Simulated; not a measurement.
# B2Ca2, a composed functional: a self-consistent calculation at fixed positions

Program: an electronic-structure code (development build), plane waves with its own PAW datasets. The cell is a known structure type with other elements put in, at an estimated volume. It was generated, and needn't be a real material.

## Input

Lengths are in Å, energies in eV and positions fractional. Keys for the starting density, mixing and convergence are left out.

```yaml
crystal:
  lattice:
    - [-3.584748, 0.0, 0.0]
    - [0.0, -4.208183, 0.0]
    - [0.0, 2.104091, 4.948511]
  atoms:
    - { symbol: B, position: [0.75, 0.07, 0.14] }
    - { symbol: B, position: [0.25, 0.93, 0.86] }
    - { symbol: Ca, position: [0.75, 0.36, 0.72] }
    - { symbol: Ca, position: [0.25, 0.64, 0.28] }
kpoints:
  mp_grid: { grid: [5, 5, 4], shift: [0.5, 0.0, 0.5] }
magnetization:
  spin_polarized: false
scf:
  occupations: { method: cold, width: 0.2551 }
  lower_state_search: "off"
hamiltonian:
  pseudopotentials: { kind: paw }
  xc: { exchange: r2scan, correlation: pbesol }
basis:
  ecutwfc: 500
```

## Result

- Free energy: -3963.0274 eV per cell, -990.7569 eV per atom (its zero depends on the PAW datasets)
- Energy extrapolated to zero smearing: -3963.0380 eV per cell
- Valence electrons: 26
- k-points at the start of the run: 30
- Spin: not polarised

Electrons near each atom are the smooth valence density's integral over a sphere (radii in Å: B 1.15, Ca 1.40). The spheres may overlap, only waves up to 11 Å⁻¹ are summed, and the values aren't ionic charges.

| Atom | Electrons |
|---|---|
| B 1 | 2.41 |
| B 2 | 2.41 |
| Ca 3 | 8.49 |
| Ca 4 | 8.49 |

Long-wave Fourier components of the smooth valence density, as its integral over the cell times exp(-iG·r), in electrons:

| h k l | d, Å | Re | Im |
|---|---|---|---|
| 0 0 1 | 4.949 | 0.14 | 0.00 |
| 0 1 0 | 3.873 | -5.03 | 0.00 |
| 0 1 -1 | 3.873 | -5.04 | 0.00 |
| 1 0 1 | 2.903 | -8.67 | 0.00 |
| 1 0 -1 | 2.903 | 8.67 | 0.00 |
| 1 1 0 | 2.631 | 8.70 | 0.00 |
| 1 1 -1 | 2.631 | -8.70 | 0.00 |
| 1 -1 0 | 2.631 | -8.70 | 0.00 |
| 1 -1 1 | 2.631 | 8.70 | 0.00 |
| 0 1 1 | 2.596 | 8.99 | 0.00 |
| 0 1 -2 | 2.596 | 8.99 | 0.00 |
| 0 0 2 | 2.474 | -9.30 | 0.00 |
| 0 2 -1 | 2.104 | 8.51 | 0.00 |
| 1 1 1 | 2.103 | 4.57 | 0.00 |

This state isn't known to be the ground state.
